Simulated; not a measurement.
# Pd4As4Se4, PBEsol with spin-orbit coupling: a self-consistent calculation at fixed positions

Program: an electronic-structure code (development build), plane waves with its own PAW datasets. The cell is a known structure type with other elements put in, at an estimated volume. It was generated, and needn't be a real material.

## Input

Lengths are in Å, energies in eV and positions fractional. Keys for the starting density, mixing and convergence are left out.

```yaml
crystal:
  lattice:
    - [5.954127, 0.0, 0.0]
    - [0.0, 5.954127, 0.0]
    - [0.0, 0.0, 5.954127]
  atoms:
    - { symbol: Pd, position: [0.0001, 0.0001, 0.0001] }
    - { symbol: Pd, position: [0.4999, 0.9999, 0.5001] }
    - { symbol: Pd, position: [0.5001, 0.4999, 0.9999] }
    - { symbol: Pd, position: [0.9999, 0.5001, 0.4999] }
    - { symbol: As, position: [0.6208, 0.6208, 0.6208] }
    - { symbol: As, position: [0.8792, 0.3792, 0.1208] }
    - { symbol: As, position: [0.1208, 0.8792, 0.3792] }
    - { symbol: As, position: [0.3792, 0.1208, 0.8792] }
    - { symbol: Se, position: [0.3789, 0.3789, 0.3789] }
    - { symbol: Se, position: [0.1211, 0.6211, 0.8789] }
    - { symbol: Se, position: [0.8789, 0.1211, 0.6211] }
    - { symbol: Se, position: [0.6211, 0.8789, 0.1211] }
kpoints:
  mp_grid: { grid: [3, 3, 3], shift: [0.5, 0.5, 0.5] }
magnetization:
  noncollinear: true
  spin_orbit: true
scf:
  occupations: { method: fermi_dirac }
hamiltonian:
  pseudopotentials: { kind: paw_fr }
  xc: pbesol
basis:
  ecutwfc: 420
```

## Result

- Free energy: -68589.0442 eV per cell, -5715.7537 eV per atom (its zero depends on the PAW datasets)
- Energy extrapolated to zero smearing: -68588.9297 eV per cell
- Valence electrons: 196
- k-points at the start of the run: 4
- Spin: spinor wavefunctions, with every site's spin moment under 0.01 μB

Electrons near each atom are the smooth valence density's integral over a sphere (radii in Å: Pd 1.40, As 1.40, Se 1.40). The spheres may overlap, only waves up to 11 Å⁻¹ are summed, and the values aren't ionic charges.

| Atom | Electrons |
|---|---|
| Pd 1 | 17.66 |
| Pd 2 | 17.66 |
| Pd 3 | 17.66 |
| Pd 4 | 17.66 |
| As 5 | 14.09 |
| As 6 | 14.09 |
| As 7 | 14.09 |
| As 8 | 14.09 |
| Se 9 | 15.18 |
| Se 10 | 15.18 |
| Se 11 | 15.18 |
| Se 12 | 15.18 |

Long-wave Fourier components of the smooth valence density, as its integral over the cell times exp(-iG·r), in electrons:

| h k l | d, Å | Re | Im |
|---|---|---|---|
| 0 1 1 | 4.210 | 0.00 | 1.80 |
| 0 1 -1 | 4.210 | 0.00 | 1.80 |
| 1 0 1 | 4.210 | 0.00 | 1.80 |
| 1 0 -1 | 4.210 | 0.00 | -1.80 |
| 1 1 0 | 4.210 | 0.00 | 1.80 |
| 1 -1 0 | 4.210 | 0.00 | 1.80 |
| 1 1 1 | 3.438 | 16.8 | 1.26 |
| 1 1 -1 | 3.438 | 16.8 | -1.26 |
| 1 -1 1 | 3.438 | 16.8 | -1.26 |
| 1 -1 -1 | 3.438 | 16.8 | 1.26 |
| 0 0 2 | 2.977 | 50.4 | 0.00 |
| 0 2 0 | 2.977 | 50.4 | 0.00 |
| 2 0 0 | 2.977 | 50.4 | 0.00 |
| 0 1 2 | 2.663 | 0.00 | -2.39 |

This state isn't known to be the ground state.
